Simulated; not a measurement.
# PdSm, PBE: a self-consistent calculation at fixed positions

Program: an electronic-structure code (development build), plane waves with its own PAW datasets. The cell is a known structure type with other elements put in, then strained and with its atoms displaced. It was generated, and needn't be a real material.

## Input

Lengths are in Å, energies in eV and positions fractional. Keys for the starting density, mixing and convergence are left out.

```yaml
crystal:
  lattice:
    - [3.562533, -0.002894, 0.003494]
    - [-0.002894, 3.576111, 0.003067]
    - [0.003494, 0.003067, 3.497398]
  atoms:
    - { symbol: Pd, position: [0.978663, 0.007811, 0.071602] }
    - { symbol: Sm, position: [0.501924, 0.583883, 0.406003] }
kpoints:
  mp_grid: { grid: [5, 5, 5], shift: [0.5, 0.5, 0.5] }
magnetization:
  spin_polarized: false
scf:
  occupations: { method: fermi_dirac }
  lower_state_search: "off"
hamiltonian:
  pseudopotentials: { kind: paw }
  xc: pbe
basis:
  ecutwfc: 420
```

## Result

- Free energy: -15213.8235 eV per cell, -7606.9117 eV per atom (its zero depends on the PAW datasets)
- Energy extrapolated to zero smearing: -15213.4422 eV per cell
- Valence electrons: 34
- k-points at the start of the run: 63
- Spin: not polarised

Electrons near each atom are the smooth valence density's integral over a sphere (radii in Å: Pd 1.40, Sm 1.40). The spheres may overlap, only waves up to 11 Å⁻¹ are summed, and the values aren't ionic charges.

| Atom | Electrons |
|---|---|
| Pd 1 | 17.40 |
| Sm 2 | 13.90 |

Long-wave Fourier components of the smooth valence density, as its integral over the cell times exp(-iG·r), in electrons:

| h k l | d, Å | Re | Im |
|---|---|---|---|
| 0 1 0 | 3.576 | 4.47 | 4.45 |
| 1 0 0 | 3.562 | 3.01 | 1.89 |
| 0 0 1 | 3.497 | 3.44 | -11.2 |
| 1 -1 0 | 2.526 | 16.0 | 5.33 |
| 1 1 0 | 2.522 | 16.0 | -2.81 |
| 0 1 1 | 2.503 | 15.7 | -4.24 |
| 0 1 -1 | 2.498 | 12.1 | -2.51 |
| 1 0 1 | 2.498 | 15.2 | 0.83 |
| 1 0 -1 | 2.493 | 14.0 | 1.40 |
| 1 1 1 | 2.048 | 1.75 | -2.99 |
| 1 -1 1 | 2.048 | 4.90 | -6.81 |
| 1 -1 -1 | 2.047 | 0.78 | 4.90 |
| 1 1 -1 | 2.043 | 4.20 | 8.71 |
| 0 2 0 | 1.788 | 8.09 | -4.08 |

This state isn't known to be the ground state.
